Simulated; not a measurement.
# Na12P4, PBE: a self-consistent calculation at fixed positions

Program: an electronic-structure code (development build), plane waves with its own PAW datasets. The cell is a slab in vacuum. It was generated, and needn't be a real material.

## Input

Lengths are in Å, energies in eV and positions fractional. Keys for the starting density, mixing and convergence are left out.

```yaml
crystal:
  lattice:
    - [10.478316, 0.0, 0.0]
    - [1.125434, 4.770078, 0.0]
    - [0.0, 0.0, 24.26272869]
  atoms:
    - { symbol: Na, position: [0.353849, 0.241351, 0.43763724] }
    - { symbol: Na, position: [0.534352, 0.67885, 0.59156434] }
    - { symbol: Na, position: [0.75371, 0.027843, 0.35092811] }
    - { symbol: Na, position: [0.941125, 0.467861, 0.51808521] }
    - { symbol: Na, position: [0.693566, 0.581596, 0.42653925] }
    - { symbol: Na, position: [0.854477, 0.018221, 0.59972624] }
    - { symbol: Na, position: [0.141965, 0.877306, 0.40099124] }
    - { symbol: Na, position: [0.341394, 0.279439, 0.57422644] }
    - { symbol: Na, position: [0.966673, 0.42892, 0.37967616] }
    - { symbol: Na, position: [0.135602, 0.915457, 0.54187957] }
    - { symbol: Na, position: [0.431388, 0.702555, 0.35033158] }
    - { symbol: Na, position: [0.615734, 0.130438, 0.51613707] }
    - { symbol: P, position: [0.39929, 0.759479, 0.48474139] }
    - { symbol: P, position: [0.580652, 0.210231, 0.64966842] }
    - { symbol: P, position: [0.891605, 0.019022, 0.45393652] }
    - { symbol: P, position: [0.062708, 0.433831, 0.62513452] }
kpoints:
  mp_grid: { grid: [2, 4, 1], shift: [0.0, 0.0, 0.0] }
magnetization:
  spin_polarized: false
scf:
  occupations: { method: fermi_dirac }
  lower_state_search: "off"
hamiltonian:
  pseudopotentials: { kind: paw }
  xc: pbe
efield:
  axis: 3
  dipole_correction: true
basis:
  ecutwfc: 420
```

## Result

- Free energy: -20857.7804 eV per cell, -1303.6113 eV per atom (its zero depends on the PAW datasets)
- Energy extrapolated to zero smearing: -20857.5558 eV per cell
- Valence electrons: 128
- k-points at the start of the run: 6
- Spin: not polarised

Electrons near each atom are the smooth valence density's integral over a sphere (radii in Å: Na 1.40, P 1.39). The spheres may overlap, only waves up to 11 Å⁻¹ are summed, and the values aren't ionic charges.

| Atom | Electrons |
|---|---|
| Na 1 | 8.37 |
| Na 2 | 8.34 |
| Na 3 | 8.25 |
| Na 4 | 8.33 |
| Na 5 | 8.26 |
| Na 6 | 8.21 |
| Na 7 | 8.28 |
| Na 8 | 8.25 |
| Na 9 | 8.27 |
| Na 10 | 8.25 |
| Na 11 | 8.20 |
| Na 12 | 8.25 |
| P 13 | 4.24 |
| P 14 | 4.00 |
| P 15 | 4.25 |
| P 16 | 3.98 |

Long-wave Fourier components of the smooth valence density, as its integral over the cell times exp(-iG·r), in electrons:

| h k l | d, Å | Re | Im |
|---|---|---|---|
| 0 0 1 | 24.263 | -106 | -9.04 |
| 0 0 2 | 12.131 | 52.8 | 9.62 |
| 1 0 0 | 10.198 | -2.51 | 5.76 |
| 1 0 1 | 9.402 | 2.40 | -5.18 |
| 1 0 -1 | 9.402 | -0.32 | -0.80 |
| 0 0 3 | 8.088 | -0.43 | -0.39 |
| 1 0 2 | 7.806 | -0.17 | 1.23 |
| 1 0 -2 | 7.806 | 3.00 | -6.70 |
| 1 0 3 | 6.337 | -0.70 | 1.76 |
| 1 0 -3 | 6.337 | -2.27 | 10.4 |
| 0 0 4 | 6.066 | -27.1 | -12.1 |
| 1 0 4 | 5.213 | -1.70 | -1.87 |
| 1 0 -4 | 5.213 | -0.98 | -5.49 |
| 2 0 0 | 5.099 | 8.78 | 6.98 |

This state isn't known to be the ground state.
